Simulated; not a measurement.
# CaGa2, PBE0: a self-consistent calculation at fixed positions

Program: an electronic-structure code (development build), plane waves with its own PAW datasets. The cell is a known structure type with other elements put in, then strained and with its atoms displaced. It was generated, and needn't be a real material.

## Input

Lengths are in Å, energies in eV and positions fractional. Keys for the starting density, mixing and convergence are left out.

```yaml
crystal:
  lattice:
    - [-0.00673, 3.081421, 3.081697]
    - [3.08865, -0.007255, 3.082222]
    - [3.088436, 3.081732, -0.007041]
  atoms:
    - { symbol: Ca, position: [0.949108, 0.060842, 0.983713] }
    - { symbol: Ga, position: [0.265453, 0.242611, 0.241495] }
    - { symbol: Ga, position: [0.715386, 0.788829, 0.773654] }
kpoints:
  mp_grid: { grid: [3, 3, 3], shift: [0, 0, 0] }
magnetization:
  spin_polarized: false
scf:
  occupations: { method: fermi_dirac }
hamiltonian:
  pseudopotentials: { kind: paw }
  xc: pbe0
basis:
  ecutwfc: 420
```

## Result

The hybrid ran on the mesh above. Its free energy and density were then corrected to a 5×5×5 mesh, by adding the change that a PBE run showed between the two meshes.

- Free energy: -9382.6686 eV per cell, -3127.5562 eV per atom (its zero depends on the PAW datasets)
- Valence electrons: 36
- k-points at the start of the run: 14
- Spin: not polarised

Electrons near each atom are the smooth valence density's integral over a sphere (radii in Å: Ca 1.40, Ga 1.40). The spheres may overlap, only waves up to 11 Å⁻¹ are summed, and the values aren't ionic charges.

| Atom | Electrons |
|---|---|
| Ca 1 | 8.95 |
| Ga 2 | 12.12 |
| Ga 3 | 12.11 |

Long-wave Fourier components of the smooth valence density, as its integral over the cell times exp(-iG·r), in electrons:

| h k l | d, Å | Re | Im |
|---|---|---|---|
| 0 1 0 | 3.568 | 8.81 | -2.68 |
| 0 0 1 | 3.568 | 8.34 | 0.57 |
| 1 0 0 | 3.567 | 2.92 | 1.83 |
| 1 1 1 | 3.557 | 4.58 | 0.41 |
| 0 1 1 | 3.092 | -12.1 | 0.98 |
| 1 1 0 | 3.086 | -12.6 | 0.36 |
| 1 0 1 | 3.085 | -13.1 | 2.18 |
| 1 -1 0 | 2.186 | 17.1 | 4.82 |
| 1 0 -1 | 2.186 | 18.1 | 2.41 |
| 0 1 -1 | 2.184 | 18.3 | -2.65 |
| 1 2 1 | 2.182 | 18.0 | -4.00 |
| 1 1 2 | 2.182 | 18.3 | -1.38 |
| 2 1 1 | 2.179 | 18.5 | 0.99 |
| 1 -1 -1 | 1.866 | 7.66 | 2.84 |

This state isn't known to be the ground state.
